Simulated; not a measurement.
# CCsSe6Y2Zn2, PBE: a self-consistent calculation at fixed positions

Program: an electronic-structure code (development build), plane waves with its own PAW datasets. The cell is a crystal's, with a point defect. It was generated, and needn't be a real material.

## Input

Lengths are in Å, energies in eV and positions fractional. Keys for the starting density, mixing and convergence are left out.

```yaml
crystal:
  lattice:
    - [3.895602, 0.015647, -0.025089]
    - [1.917923, -7.528316, -0.079117]
    - [0.066214, -0.092008, -10.373134]
  atoms:
    - { symbol: C, position: [0.741216, 0.511822, 0.750099] }
    - { symbol: Cs, position: [0.190917, 0.494518, 0.278168] }
    - { symbol: Se, position: [0.385497, 0.242391, 0.97747] }
    - { symbol: Se, position: [0.581009, 0.742863, 0.478799] }
    - { symbol: Se, position: [0.656678, 0.737064, 0.050136] }
    - { symbol: Se, position: [0.399813, 0.226649, 0.559974] }
    - { symbol: "Y", position: [0.939758, 0.976431, 0.985053] }
    - { symbol: "Y", position: [0.96717, 0.036149, 0.491193] }
    - { symbol: Se, position: [0.079074, 0.895349, 0.703987] }
    - { symbol: Se, position: [0.970785, 0.104357, 0.253682] }
    - { symbol: Zn, position: [0.456333, 0.106827, 0.74987] }
    - { symbol: Zn, position: [0.543555, 0.965095, 0.246663] }
kpoints:
  mp_grid: { grid: [5, 3, 2], shift: [0.0, 0.5, 0.0] }
magnetization:
  spin_polarized: false
scf:
  occupations: { method: cold, width: 0.022 }
hamiltonian:
  pseudopotentials: { kind: paw }
  xc: pbe
basis:
  ecutwfc: 420
```

## Result

- Free energy: -53072.3695 eV per cell, -4422.6975 eV per atom (its zero depends on the PAW datasets)
- Energy extrapolated to zero smearing: -53072.3691 eV per cell
- Valence electrons: 155
- k-points at the start of the run: 16
- Spin: not polarised

Electrons near each atom are the smooth valence density's integral over a sphere (radii in Å: C 1.06, Cs 1.40, Se 1.40, Y 1.40, Zn 1.40). The spheres may overlap, only waves up to 11 Å⁻¹ are summed, and the values aren't ionic charges.

| Atom | Electrons |
|---|---|
| C 1 | 2.81 |
| Cs 2 | 6.72 |
| Se 3 | 15.05 |
| Se 4 | 14.91 |
| Se 5 | 15.14 |
| Se 6 | 15.45 |
| Y 7 | 9.05 |
| Y 8 | 9.37 |
| Se 9 | 15.18 |
| Se 10 | 15.49 |
| Zn 11 | 11.55 |
| Zn 12 | 11.60 |

Long-wave Fourier components of the smooth valence density, as its integral over the cell times exp(-iG·r), in electrons:

| h k l | d, Å | Re | Im |
|---|---|---|---|
| 0 0 1 | 10.371 | -5.65 | -3.27 |
| 0 1 0 | 7.535 | 51.9 | -5.00 |
| 0 1 1 | 6.148 | 0.98 | 1.69 |
| 0 1 -1 | 6.045 | -8.66 | -2.79 |
| 0 0 2 | 5.186 | 9.47 | -13.1 |
| 0 1 2 | 4.308 | -9.96 | -0.22 |
| 0 1 -2 | 4.237 | -17.8 | 11.5 |
| 1 0 0 | 3.779 | -18.0 | -0.38 |
| 0 2 0 | 3.768 | -12.7 | -14.2 |
| 1 1 0 | 3.764 | -16.8 | 4.13 |
| 0 2 1 | 3.562 | -10.8 | -5.24 |
| 1 0 1 | 3.560 | 14.1 | 1.39 |
| 1 1 1 | 3.558 | -21.3 | 8.72 |
| 1 0 -1 | 3.541 | -14.0 | 10.3 |

This state isn't known to be the ground state.
